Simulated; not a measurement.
# GaH3, a composed functional: a self-consistent calculation at fixed positions

Program: an electronic-structure code (development build), plane waves with its own PAW datasets. The system is an isolated atom, molecule or cluster in a periodic box.

## Input

Lengths are in Å, energies in eV and positions fractional. Keys for the starting density, mixing and convergence are left out.

```yaml
crystal:
  lattice:
    - [12.951896, 0.0, 0.0]
    - [0.0, 12.951896, 0.0]
    - [0.0, 0.0, 12.951896]
  atoms:
    - { symbol: Ga, position: [0.5, 0.5, 0.5] }
    - { symbol: H, position: [0.622398788, 0.5, 0.5] }
    - { symbol: H, position: [0.438800606, 0.60600046, 0.5] }
    - { symbol: H, position: [0.438800606, 0.39399954, 0.5] }
kpoints:
  mp_grid: { grid: [1, 1, 1], shift: [0.0, 0.0, 0.0] }
magnetization:
  spin_polarized: false
scf:
  occupations: { method: fermi_dirac, width: 0.0604 }
  lower_state_search: "off"
hamiltonian:
  pseudopotentials: { kind: paw }
  xc: { exchange: r2scan, correlation: pbe }
basis:
  ecutwfc: 500
```

## Result

- Free energy: -3836.5082 eV per cell, -959.1270 eV per atom (its zero depends on the PAW datasets)
- Energy extrapolated to zero smearing: -3836.5082 eV per cell
- Valence electrons: 16
- k-points at the start of the run: 1
- Spin: not polarised

Electrons near each atom are the smooth valence density's integral over a sphere (radii in Å: Ga 1.40, H 0.66). The spheres may overlap, only waves up to 11 Å⁻¹ are summed, and the values aren't ionic charges.

| Atom | Electrons |
|---|---|
| Ga 1 | 12.23 |
| H 2 | 0.67 |
| H 3 | 0.67 |
| H 4 | 0.67 |

Long-wave Fourier components of the smooth valence density, as its integral over the cell times exp(-iG·r), in electrons:

| h k l | d, Å | Re | Im |
|---|---|---|---|
| 0 0 1 | 12.952 | -15.7 | 0.00 |
| 0 1 0 | 12.952 | -15.1 | 0.00 |
| 1 0 0 | 12.952 | -15.1 | -0.06 |
| 0 1 1 | 9.158 | 14.8 | 0.00 |
| 0 1 -1 | 9.158 | 14.8 | 0.00 |
| 1 0 1 | 9.158 | 14.8 | 0.06 |
| 1 0 -1 | 9.158 | 14.8 | 0.06 |
| 1 1 0 | 9.158 | 14.4 | -0.11 |
| 1 -1 0 | 9.158 | 14.4 | -0.11 |
| 1 1 1 | 7.478 | -14.1 | 0.11 |
| 1 1 -1 | 7.478 | -14.1 | 0.11 |
| 1 -1 1 | 7.478 | -14.1 | 0.11 |
| 1 -1 -1 | 7.478 | -14.1 | 0.11 |
| 0 0 2 | 6.476 | 14.8 | 0.00 |

This state isn't known to be the ground state.
